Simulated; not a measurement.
# Nd2Si4, r2SCAN +U: a self-consistent calculation at fixed positions

Program: an electronic-structure code (development build), plane waves with its own PAW datasets. The cell is a known structure type with other elements put in, at an estimated volume. It was generated, and needn't be a real material.

## Input

Lengths are in Å, energies in eV and positions fractional. Keys for the starting density, mixing and convergence are left out.

```yaml
crystal:
  lattice:
    - [0.0, 4.24118483, 0.0]
    - [4.24118483, 0.0, 0.0]
    - [2.12059191, 2.12059191, -6.72539118]
  atoms:
    - { symbol: Nd, position: [0.0, 0.0, 0.0], spin: 3.0 }
    - { symbol: Nd, position: [0.75, 0.25, 0.5], spin: 3.0 }
    - { symbol: Si, position: [0.414, 0.414, 0.172] }
    - { symbol: Si, position: [0.164, 0.664, 0.672] }
    - { symbol: Si, position: [0.336, 0.836, 0.328] }
    - { symbol: Si, position: [0.586, 0.586, 0.828] }
kpoints:
  mp_grid: { grid: [5, 5, 3], shift: [0.0, 0.0, 0.0] }
magnetization:
  spin_polarized: true
scf:
  occupations: { method: fermi_dirac }
  lower_state_search: full
hamiltonian:
  pseudopotentials: { kind: paw }
  xc: r2scan
  hubbard:
    projectors: atomic
    sites: [{ species: Nd, l: f, u: 7.3, j: 0.75 }]
basis:
  ecutwfc: 500
```

## Result

- Free energy: -17251.6377 eV per cell, -2875.2730 eV per atom (its zero depends on the PAW datasets)
- Energy extrapolated to zero smearing: -17251.5996 eV per cell
- Valence electrons: 44
- k-points at the start of the run: 38 (the crystal's symmetry wasn't imposed)
- Spin: collinear
- Total spin moment of the cell: about 0.0 μB

Electrons near each atom are the smooth valence density's integral over a sphere (radii in Å: Nd 1.40, Si 1.40). The spheres may overlap, only waves up to 11 Å⁻¹ are summed, and the values aren't ionic charges. The spin moments are the program's own, from other spheres that don't overlap.

| Atom | Electrons | Spin moment, μB |
|---|---|---|
| Nd 1 | 11.50 | 3.06 |
| Nd 2 | 11.51 | -3.06 |
| Si 3 | 3.64 | 0.00 |
| Si 4 | 3.64 | 0.00 |
| Si 5 | 3.64 | 0.00 |
| Si 6 | 3.64 | 0.00 |

Long-wave Fourier components of the smooth valence density, as its integral over the cell times exp(-iG·r), in electrons:

| h k l | d, Å | Re | Im |
|---|---|---|---|
| 0 1 0 | 4.045 | 5.37 | -5.37 |
| 1 0 0 | 4.045 | 5.37 | 5.38 |
| 0 1 1 | 4.045 | 5.38 | 5.38 |
| 1 0 1 | 4.045 | 5.38 | -5.38 |
| 0 0 2 | 3.363 | 11.5 | 0.00 |
| 0 1 -1 | 3.081 | 6.76 | 6.76 |
| 1 0 -1 | 3.081 | 6.76 | -6.76 |
| 0 1 2 | 3.081 | 6.76 | -6.76 |
| 1 0 2 | 3.081 | 6.76 | 6.76 |
| 1 1 0 | 2.739 | 12.9 | 0.00 |
| 1 -1 1 | 2.739 | 12.9 | 0.00 |
| 1 -1 -1 | 2.739 | 12.9 | 0.00 |
| 1 1 2 | 2.739 | 12.9 | 0.00 |
| 0 1 -2 | 2.272 | 4.65 | -4.65 |

This state isn't known to be the ground state. An open f shell has many self-consistent states, and a run often ends in a higher one.
